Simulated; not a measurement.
# Na2N4P2, r2SCAN: a self-consistent calculation at fixed positions

Program: an electronic-structure code (development build), plane waves with its own PAW datasets. The cell is a known structure type with other elements put in, at an estimated volume, with no exact symmetry. It was generated, and needn't be a real material.

## Input

Lengths are in Å, energies in eV and positions fractional. Keys for the starting density, mixing and convergence are left out.

```yaml
crystal:
  lattice:
    - [-2.45988745, 2.43794566, 3.44363212]
    - [2.42893756, -2.43207398, 3.41738788]
    - [2.46347265, 2.43565919, -3.43944718]
  atoms:
    - { symbol: Na, position: [0.501039, 0.514369, 0.003415] }
    - { symbol: Na, position: [0.23982, 0.745138, 0.483466] }
    - { symbol: "N", position: [0.374004, 0.252498, 0.373009] }
    - { symbol: "N", position: [0.7538, 0.132321, 0.137004] }
    - { symbol: "N", position: [0.883353, 0.004094, 0.637189] }
    - { symbol: "N", position: [0.997395, 0.612473, 0.883115] }
    - { symbol: P, position: [0.012888, 0.020417, 0.026652] }
    - { symbol: P, position: [0.745842, 0.245659, 0.48916] }
kpoints:
  mp_grid: { grid: [5, 5, 5], shift: [0.5, 0.0, 0.5] }
magnetization:
  spin_polarized: false
scf:
  occupations: { method: methfessel_paxton, width: 0.0165 }
  lower_state_search: "off"
hamiltonian:
  pseudopotentials: { kind: paw }
  xc: r2scan
basis:
  ecutwfc: 500
```

## Result

- Free energy: -6040.5906 eV per cell, -755.0738 eV per atom (its zero depends on the PAW datasets)
- Energy extrapolated to zero smearing: -6040.5906 eV per cell
- Valence electrons: 48
- k-points at the start of the run: 63
- Spin: not polarised

Electrons near each atom are the smooth valence density's integral over a sphere (radii in Å: Na 1.40, N 1.02, P 1.39). The spheres may overlap, only waves up to 11 Å⁻¹ are summed, and the values aren't ionic charges.

| Atom | Electrons |
|---|---|
| Na 1 | 8.54 |
| Na 2 | 8.57 |
| N 3 | 5.56 |
| N 4 | 5.53 |
| N 5 | 5.41 |
| N 6 | 5.36 |
| P 7 | 7.99 |
| P 8 | 8.22 |

Long-wave Fourier components of the smooth valence density, as the integral over the cell of the density times exp(-iG·r), in electrons:

| h k l | d, Å | Re | Im |
|---|---|---|---|
| 1 0 -1 | 4.000 | -0.35 | 0.77 |
| 1 0 0 | 3.976 | 0.01 | -0.95 |
| 0 1 -1 | 3.970 | -1.48 | -0.24 |
| 0 1 0 | 3.966 | -1.32 | 0.60 |
| 0 0 1 | 3.455 | 0.19 | -1.52 |
| 1 -1 0 | 3.450 | -0.12 | 0.55 |
| 1 1 -1 | 3.430 | -0.71 | -0.56 |
| 1 -1 -1 | 2.446 | 8.03 | 0.11 |
| 2 0 -1 | 2.442 | 13.9 | -8.14 |
| 1 1 -2 | 2.441 | 13.1 | 7.32 |
| 1 -1 1 | 2.437 | 7.71 | 1.38 |
| 1 1 0 | 2.428 | 13.8 | 7.62 |
| 0 2 -1 | 2.424 | 14.1 | -10.2 |
| 1 0 -2 | 2.088 | -11.3 | -4.51 |

This state isn't known to be the ground state.
